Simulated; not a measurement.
# S6Li2Br2, PBE: a self-consistent calculation at fixed positions

Program: an electronic-structure code (development build), plane waves with its own PAW datasets. The cell is a known structure type with other elements put in, then strained and with its atoms displaced. It was generated, and needn't be a real material.

## Input

Lengths are in Å, energies in eV and positions fractional. Keys for the starting density, mixing and convergence are left out.

```yaml
crystal:
  lattice:
    - [6.155816, 0.042504, -0.144559]
    - [-3.041098, 5.353146, 0.074462]
    - [-0.136431, 0.002379, 5.844286]
  atoms:
    - { symbol: S, position: [0.341232, 0.072956, 0.935301] }
    - { symbol: S, position: [0.253607, 0.356951, 0.416314] }
    - { symbol: S, position: [0.938349, 0.258726, 0.905044] }
    - { symbol: S, position: [0.596044, 0.897324, 0.435647] }
    - { symbol: S, position: [0.768021, 0.671375, 0.913162] }
    - { symbol: S, position: [0.07657, 0.77371, 0.419576] }
    - { symbol: Li, position: [0.992246, 0.986581, 0.694037] }
    - { symbol: Li, position: [0.992978, 0.018516, 0.190435] }
    - { symbol: Br, position: [0.318259, 0.651981, 0.236566] }
    - { symbol: Br, position: [0.674603, 0.338787, 0.758268] }
kpoints:
  mp_grid: { grid: [4, 4, 3], shift: [0.5, 0.0, 0.0] }
magnetization:
  spin_polarized: false
scf:
  occupations: { method: fermi_dirac }
  lower_state_search: "off"
hamiltonian:
  pseudopotentials: { kind: paw }
  xc: pbe
basis:
  ecutwfc: 420
```

## Result

- Free energy: -11380.7982 eV per cell, -1138.0798 eV per atom (its zero depends on the PAW datasets)
- Energy extrapolated to zero smearing: -11380.7704 eV per cell
- Valence electrons: 56
- k-points at the start of the run: 24
- Spin: not polarised

Electrons near each atom are the smooth valence density's integral over a sphere (radii in Å: S 1.32, Li 1.40, Br 1.40). The spheres may overlap, only waves up to 11 Å⁻¹ are summed, and the values aren't ionic charges.

| Atom | Electrons |
|---|---|
| S 1 | 5.32 |
| S 2 | 5.63 |
| S 3 | 5.50 |
| S 4 | 5.55 |
| S 5 | 5.49 |
| S 6 | 5.31 |
| Li 7 | 3.44 |
| Li 8 | 3.31 |
| Br 9 | 6.84 |
| Br 10 | 6.62 |

Long-wave Fourier components of the smooth valence density, as its integral over the cell times exp(-iG·r), in electrons:

| h k l | d, Å | Re | Im |
|---|---|---|---|
| 0 0 1 | 5.840 | 0.42 | 0.45 |
| 0 1 0 | 5.374 | 2.49 | 0.98 |
| 1 0 0 | 5.370 | 2.95 | -1.59 |
| 1 -1 0 | 5.307 | 1.73 | 0.02 |
| 1 0 -1 | 4.035 | 11.5 | 3.31 |
| 1 -1 -1 | 4.010 | -8.27 | -4.36 |
| 0 1 1 | 3.957 | 8.02 | -4.49 |
| 0 1 -1 | 3.952 | -8.11 | -4.89 |
| 1 0 1 | 3.876 | -8.79 | 4.89 |
| 1 -1 1 | 3.849 | 8.42 | -4.09 |
| 1 1 0 | 3.115 | 1.89 | -0.84 |
| 1 -2 0 | 3.077 | 0.65 | -1.33 |
| 2 -1 0 | 3.075 | 5.71 | -0.58 |
| 0 0 2 | 2.920 | -0.07 | 9.93 |

This state isn't known to be the ground state.
